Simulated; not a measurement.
# AlNi2, PBE: a self-consistent calculation at fixed positions

Program: an electronic-structure code (development build), plane waves with its own PAW datasets. The cell is a crystal's, with a point defect. It was generated, and needn't be a real material.

## Input

Lengths are in Å, energies in eV and positions fractional. Keys for the starting density, mixing and convergence are left out.

```yaml
crystal:
  lattice:
    - [2.910028, 0.044588, -2.888103]
    - [0.036807, 2.8407, -0.007781]
    - [2.807361, 0.029025, 2.785436]
  atoms:
    - { symbol: Al, position: [0.51512, 0.914903, 0.42997] }
    - { symbol: Ni, position: [0.067669, 0.47878, 0.519847] }
    - { symbol: Ni, position: [0.493899, 0.524067, 0.986797] }
kpoints:
  mp_grid: { grid: [5, 6, 5], shift: [0.5, 0.5, 0.0] }
magnetization:
  spin_polarized: false
scf:
  occupations: { method: cold, width: 0.1787 }
  lower_state_search: "off"
hamiltonian:
  pseudopotentials: { kind: paw }
  xc: pbe
basis:
  ecutwfc: 420
```

## Result

- Free energy: -12216.1826 eV per cell, -4072.0609 eV per atom (its zero depends on the PAW datasets)
- Energy extrapolated to zero smearing: -12216.1933 eV per cell
- Valence electrons: 39
- k-points at the start of the run: 75
- Spin: not polarised

Electrons near each atom are the smooth valence density's integral over a sphere (radii in Å: Al 1.40, Ni 1.38). The spheres may overlap, only waves up to 11 Å⁻¹ are summed, and the values aren't ionic charges.

| Atom | Electrons |
|---|---|
| Al 1 | 2.72 |
| Ni 2 | 17.50 |
| Ni 3 | 17.64 |

Long-wave Fourier components of the smooth valence density, as its integral over the cell times exp(-iG·r), in electrons:

| h k l | d, Å | Re | Im |
|---|---|---|---|
| 1 0 0 | 4.099 | -2.58 | -6.86 |
| 0 0 1 | 3.954 | -0.92 | 2.59 |
| 1 0 1 | 2.857 | -24.1 | 5.58 |
| 0 1 0 | 2.840 | -25.8 | 0.52 |
| 1 0 -1 | 2.835 | -25.5 | 4.34 |
| 1 1 0 | 2.359 | 0.47 | 2.03 |
| 0 1 1 | 2.323 | 0.12 | 0.90 |
| 1 -1 0 | 2.311 | 1.63 | 8.45 |
| 0 1 -1 | 2.291 | 0.01 | 5.60 |
| 2 0 0 | 2.050 | 17.7 | -7.19 |
| 1 1 1 | 2.040 | 20.3 | -4.73 |
| 1 1 -1 | 2.011 | 20.6 | -3.80 |
| 1 -1 -1 | 2.002 | 19.9 | -3.17 |
| 1 -1 1 | 1.989 | 18.0 | -3.75 |

This state isn't known to be the ground state.
